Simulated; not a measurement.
# Ti3ZrRe2B4, PBE: a self-consistent calculation at fixed positions

Program: an electronic-structure code (development build), plane waves with its own PAW datasets. The cell is a crystal's, with a point defect. It was generated, and needn't be a real material.

## Input

Lengths are in Å, energies in eV and positions fractional. Keys for the starting density, mixing and convergence are left out.

```yaml
crystal:
  lattice:
    - [5.823955, -0.040948, 0.101328]
    - [-0.040948, 6.046605, 0.315398]
    - [0.054787, 0.170533, 3.147768]
  atoms:
    - { symbol: Ti, position: [0.181113, 0.682276, 0.484202] }
    - { symbol: Zr, position: [0.300182, 0.17788, 0.459019] }
    - { symbol: Ti, position: [0.824652, 0.322169, 0.472582] }
    - { symbol: Ti, position: [0.672457, 0.811994, 0.506276] }
    - { symbol: Re, position: [0.011932, 0.014675, 0.993628] }
    - { symbol: Re, position: [0.504244, 0.486391, 0.982019] }
    - { symbol: B, position: [0.367083, 0.886305, 0.98586] }
    - { symbol: B, position: [0.099412, 0.411074, 0.97387] }
    - { symbol: B, position: [0.588096, 0.115316, 0.048173] }
    - { symbol: B, position: [0.884909, 0.574772, 0.008661] }
kpoints:
  mp_grid: { grid: [3, 3, 6], shift: [0.5, 0.0, 0.5] }
magnetization:
  spin_polarized: false
scf:
  occupations: { method: fermi_dirac, width: 0.0357 }
  lower_state_search: "off"
hamiltonian:
  pseudopotentials: { kind: paw }
  xc: pbe
basis:
  ecutwfc: 420
```

## Result

- Free energy: -34046.4974 eV per cell, -3404.6497 eV per atom (its zero depends on the PAW datasets)
- Energy extrapolated to zero smearing: -34046.4890 eV per cell
- Valence electrons: 90
- k-points at the start of the run: 27
- Spin: not polarised

Electrons near each atom are the smooth valence density's integral over a sphere (radii in Å: Ti 1.40, Zr 1.40, Re 1.40, B 1.15). The spheres may overlap, only waves up to 11 Å⁻¹ are summed, and the values aren't ionic charges.

| Atom | Electrons |
|---|---|
| Ti 1 | 11.53 |
| Zr 2 | 11.09 |
| Ti 3 | 11.70 |
| Ti 4 | 11.30 |
| Re 5 | 14.12 |
| Re 6 | 14.08 |
| B 7 | 3.21 |
| B 8 | 3.42 |
| B 9 | 3.13 |
| B 10 | 3.34 |

Long-wave Fourier components of the smooth valence density, as its integral over the cell times exp(-iG·r), in electrons:

| h k l | d, Å | Re | Im |
|---|---|---|---|
| 0 1 0 | 6.020 | -1.18 | -1.65 |
| 1 0 0 | 5.821 | 1.21 | -1.31 |
| 1 -1 0 | 4.220 | 9.63 | -0.31 |
| 1 1 0 | 4.150 | 11.1 | -4.06 |
| 0 0 1 | 3.133 | -5.59 | -2.27 |
| 0 2 0 | 3.010 | -0.09 | 0.68 |
| 2 0 0 | 2.910 | -0.63 | -3.60 |
| 0 1 1 | 2.909 | -1.68 | -3.85 |
| 1 0 1 | 2.801 | -1.60 | -2.14 |
| 1 0 -1 | 2.718 | -0.26 | -0.78 |
| 1 -2 0 | 2.692 | 14.9 | 1.82 |
| 0 1 -1 | 2.666 | 2.52 | -2.55 |
| 1 2 0 | 2.656 | -14.2 | -3.80 |
| 2 -1 0 | 2.638 | -14.3 | 0.19 |

This state isn't known to be the ground state.
